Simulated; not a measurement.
# Cs2TeBr6, PBE: a self-consistent calculation at fixed positions

Program: an electronic-structure code (development build), plane waves with its own PAW datasets. The cell is strained, with displaced atoms. It was generated, and needn't be a real material.

## Input

Lengths are in Å, energies in eV and positions fractional. Keys for the starting density, mixing and convergence are left out.

```yaml
crystal:
  lattice:
    - [0.064591, 5.396241, 5.134284]
    - [5.604442, -0.281762, 5.480637]
    - [5.302492, 5.440643, 0.020189]
  atoms:
    - { symbol: Cs, position: [0.241423, 0.253468, 0.253163] }
    - { symbol: Cs, position: [0.753073, 0.748542, 0.770081] }
    - { symbol: Te, position: [0.000339, 0.978595, 0.021167] }
    - { symbol: Br, position: [0.776704, 0.241753, 0.236657] }
    - { symbol: Br, position: [0.25139, 0.756688, 0.259298] }
    - { symbol: Br, position: [0.232729, 0.765579, 0.776823] }
    - { symbol: Br, position: [0.755794, 0.256949, 0.746766] }
    - { symbol: Br, position: [0.220979, 0.264707, 0.757184] }
    - { symbol: Br, position: [0.754385, 0.765699, 0.224655] }
kpoints:
  mp_grid: { grid: [3, 3, 3], shift: [0.5, 0.5, 0.5] }
magnetization:
  spin_polarized: false
scf:
  occupations: { method: fermi_dirac }
  lower_state_search: "off"
hamiltonian:
  pseudopotentials: { kind: paw }
  xc: pbe
basis:
  ecutwfc: 420
```

## Result

- Free energy: -35029.3019 eV per cell, -3892.1447 eV per atom (its zero depends on the PAW datasets)
- Energy extrapolated to zero smearing: -35029.3019 eV per cell
- Valence electrons: 76
- k-points at the start of the run: 14
- Spin: not polarised

Electrons near each atom are the smooth valence density's integral over a sphere (radii in Å: Cs 1.40, Te 1.40, Br 1.40). The spheres may overlap, only waves up to 11 Å⁻¹ are summed, and the values aren't ionic charges.

| Atom | Electrons |
|---|---|
| Cs 1 | 6.69 |
| Cs 2 | 6.69 |
| Te 3 | 14.02 |
| Br 4 | 6.11 |
| Br 5 | 6.05 |
| Br 6 | 6.16 |
| Br 7 | 6.03 |
| Br 8 | 6.08 |
| Br 9 | 6.17 |

Long-wave Fourier components of the smooth valence density, as the integral over the cell of the density times exp(-iG·r), in electrons:

| h k l | d, Å | Re | Im |
|---|---|---|---|
| 0 1 0 | 6.621 | 14.4 | 1.56 |
| 1 1 1 | 6.187 | 13.1 | -0.10 |
| 0 0 1 | 6.146 | 16.3 | -1.70 |
| 1 0 0 | 6.073 | 16.9 | 0.02 |
| 1 0 1 | 5.548 | 11.3 | 0.05 |
| 0 1 1 | 5.408 | 11.7 | 0.60 |
| 1 1 0 | 5.282 | 11.3 | 0.52 |
| 1 -1 0 | 3.953 | 11.7 | 0.01 |
| 0 1 -1 | 3.941 | 11.5 | 5.24 |
| 1 2 1 | 3.911 | 11.7 | 1.28 |
| 1 1 2 | 3.797 | 11.4 | 0.07 |
| 2 1 1 | 3.719 | 11.3 | -1.45 |
| 1 0 -1 | 3.659 | 11.5 | 1.87 |
| 1 -1 1 | 3.441 | 11.5 | -2.76 |

This state isn't known to be the ground state.
